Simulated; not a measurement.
# Te8Zr8Ge8, a composed functional: a self-consistent calculation at fixed positions

Program: an electronic-structure code (development build), plane waves with its own PAW datasets. The cell is a crystal's, with a point defect. It was generated, and needn't be a real material.

## Input

Lengths are in Å, energies in eV and positions fractional. Keys for the starting density, mixing and convergence are left out.

```yaml
crystal:
  lattice:
    - [7.589886, 0.010682, -0.049165]
    - [0.010682, 7.606172, -0.030086]
    - [-0.055198, -0.033778, 8.572404]
  atoms:
    - { symbol: Te, position: [0.004955, 0.272915, 0.242692] }
    - { symbol: Zr, position: [0.00092, 0.74297, 0.244768] }
    - { symbol: Zr, position: [0.501241, 0.259937, 0.245401] }
    - { symbol: Zr, position: [0.4929, 0.765747, 0.241765] }
    - { symbol: Zr, position: [0.231281, 0.000244, 0.749142] }
    - { symbol: Zr, position: [0.254133, 0.501242, 0.753245] }
    - { symbol: Zr, position: [0.748122, 0.997297, 0.749135] }
    - { symbol: Zr, position: [0.74003, 0.510572, 0.757433] }
    - { symbol: Te, position: [0.019185, 0.2434, 0.623898] }
    - { symbol: Te, position: [0.010858, 0.753802, 0.625368] }
    - { symbol: Te, position: [0.505829, 0.257983, 0.633307] }
    - { symbol: Te, position: [0.511725, 0.758241, 0.624736] }
    - { symbol: Te, position: [0.256501, 0.006759, 0.386787] }
    - { symbol: Zr, position: [0.238998, 0.521655, 0.374562] }
    - { symbol: Te, position: [0.753818, 0.994767, 0.383265] }
    - { symbol: Te, position: [0.760895, 0.497652, 0.381629] }
    - { symbol: Ge, position: [0.013115, 0.00206, 0.015159] }
    - { symbol: Ge, position: [0.008011, 0.474494, 0.993964] }
    - { symbol: Ge, position: [0.492501, 0.987529, 0.015653] }
    - { symbol: Ge, position: [0.499488, 0.507187, 0.997164] }
    - { symbol: Ge, position: [0.253736, 0.245192, 0.012279] }
    - { symbol: Ge, position: [0.252762, 0.749888, 0.991105] }
    - { symbol: Ge, position: [0.748165, 0.239284, 0.001554] }
    - { symbol: Ge, position: [0.745358, 0.738952, 0.006221] }
kpoints:
  mp_grid: { grid: [3, 3, 2], shift: [0.5, 0.5, 0.5] }
magnetization:
  spin_polarized: false
scf:
  occupations: { method: fermi_dirac }
  lower_state_search: "off"
hamiltonian:
  pseudopotentials: { kind: paw }
  xc: { exchange: r2scan, correlation: pbe }
basis:
  ecutwfc: 500
```

## Result

- Free energy: -123940.4015 eV per cell, -5164.1834 eV per atom (its zero depends on the PAW datasets)
- Energy extrapolated to zero smearing: -123940.2312 eV per cell
- Valence electrons: 336
- k-points at the start of the run: 9
- Spin: not polarised

Electrons near each atom are the smooth valence density's integral over a sphere (radii in Å: Te 1.40, Zr 1.40, Ge 1.40). The spheres may overlap, only waves up to 11 Å⁻¹ are summed, and the values aren't ionic charges.

| Atom | Electrons |
|---|---|
| Te 1 | 14.24 |
| Zr 2 | 10.15 |
| Zr 3 | 10.04 |
| Zr 4 | 10.16 |
| Zr 5 | 10.13 |
| Zr 6 | 10.12 |
| Zr 7 | 10.02 |
| Zr 8 | 10.07 |
| Te 9 | 14.36 |
| Te 10 | 14.36 |
| Te 11 | 14.33 |
| Te 12 | 14.35 |
| Te 13 | 14.30 |
| Zr 14 | 10.16 |
| Te 15 | 14.29 |
| Te 16 | 14.30 |
| Ge 17 | 13.11 |
| Ge 18 | 13.17 |
| Ge 19 | 13.22 |
| Ge 20 | 13.21 |
| Ge 21 | 13.24 |
| Ge 22 | 13.22 |
| Ge 23 | 13.10 |
| Ge 24 | 13.17 |

Long-wave Fourier components of the smooth valence density, as its integral over the cell times exp(-iG·r), in electrons:

| h k l | d, Å | Re | Im |
|---|---|---|---|
| 0 0 1 | 8.572 | 26.2 | -1.68 |
| 0 1 0 | 7.606 | 3.40 | -2.37 |
| 1 0 0 | 7.589 | 4.32 | -0.42 |
| 1 0 -1 | 5.719 | -5.14 | 0.64 |
| 0 1 -1 | 5.712 | -0.24 | 0.84 |
| 0 1 1 | 5.667 | -9.28 | -4.12 |
| 1 0 1 | 5.646 | 0.25 | -9.06 |
| 1 1 0 | 5.380 | -2.84 | -12.4 |
| 1 -1 0 | 5.365 | -0.19 | 2.04 |
| 1 1 -1 | 4.587 | 7.67 | -7.34 |
| 1 -1 -1 | 4.555 | -1.46 | -0.16 |
| 1 -1 1 | 4.540 | 1.93 | 11.0 |
| 1 1 1 | 4.527 | -5.15 | 3.87 |
| 0 0 2 | 4.286 | 24.4 | -10.6 |

This state isn't known to be the ground state.
